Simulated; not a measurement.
# Ti2P2, r2SCAN: a self-consistent calculation at fixed positions

Program: an electronic-structure code (development build), plane waves with its own PAW datasets. The cell is a known structure type with other elements put in, at an estimated volume. It was generated, and needn't be a real material.

## Input

Lengths are in Å, energies in eV and positions fractional. Keys for the starting density, mixing and convergence are left out.

```yaml
crystal:
  lattice:
    - [1.62414535, 2.81310136, 0.0]
    - [-1.62414535, 2.81310136, 0.0]
    - [0.0, 0.0, 6.35357382]
  atoms:
    - { symbol: Ti, position: [0.0, 0.0, 0.0] }
    - { symbol: Ti, position: [0.0, 0.0, 0.5] }
    - { symbol: P, position: [0.3333, 0.3334, 0.25] }
    - { symbol: P, position: [0.6666, 0.6667, 0.75] }
kpoints:
  mp_grid: { grid: [6, 6, 3], shift: [0.0, 0.0, 0.0] }
magnetization:
  spin_polarized: false
scf:
  occupations: { method: fermi_dirac }
  lower_state_search: "off"
hamiltonian:
  pseudopotentials: { kind: paw }
  xc: r2scan
basis:
  ecutwfc: 500
```

## Result

- Free energy: -6531.8105 eV per cell, -1632.9526 eV per atom (its zero depends on the PAW datasets)
- Energy extrapolated to zero smearing: -6531.7489 eV per cell
- Valence electrons: 34
- k-points at the start of the run: 26
- Spin: not polarised

Electrons near each atom are the smooth valence density's integral over a sphere (radii in Å: Ti 1.40, P 1.39). The spheres may overlap, only waves up to 11 Å⁻¹ are summed, and the values aren't ionic charges.

| Atom | Electrons |
|---|---|
| Ti 1 | 11.25 |
| Ti 2 | 11.25 |
| P 3 | 5.00 |
| P 4 | 5.00 |

Long-wave Fourier components of the smooth valence density, as its integral over the cell times exp(-iG·r), in electrons:

| h k l | d, Å | Re | Im |
|---|---|---|---|
| 0 0 2 | 3.177 | 11.0 | 0.00 |
| 0 1 0 | 2.813 | 12.3 | 0.00 |
| 1 0 0 | 2.813 | 12.3 | 0.00 |
| 1 1 0 | 2.813 | 12.3 | 0.00 |
| 0 1 1 | 2.572 | -2.11 | 0.00 |
| 0 1 -1 | 2.572 | 2.11 | 0.00 |
| 1 0 1 | 2.572 | -2.11 | 0.00 |
| 1 0 -1 | 2.572 | 2.11 | 0.00 |
| 1 1 1 | 2.572 | 2.11 | 0.00 |
| 1 1 -1 | 2.572 | -2.11 | 0.00 |
| 0 1 2 | 2.106 | 10.6 | 0.00 |
| 0 1 -2 | 2.106 | 10.6 | 0.00 |
| 1 0 2 | 2.106 | 10.6 | 0.00 |
| 1 0 -2 | 2.106 | 10.6 | 0.00 |

This state isn't known to be the ground state.
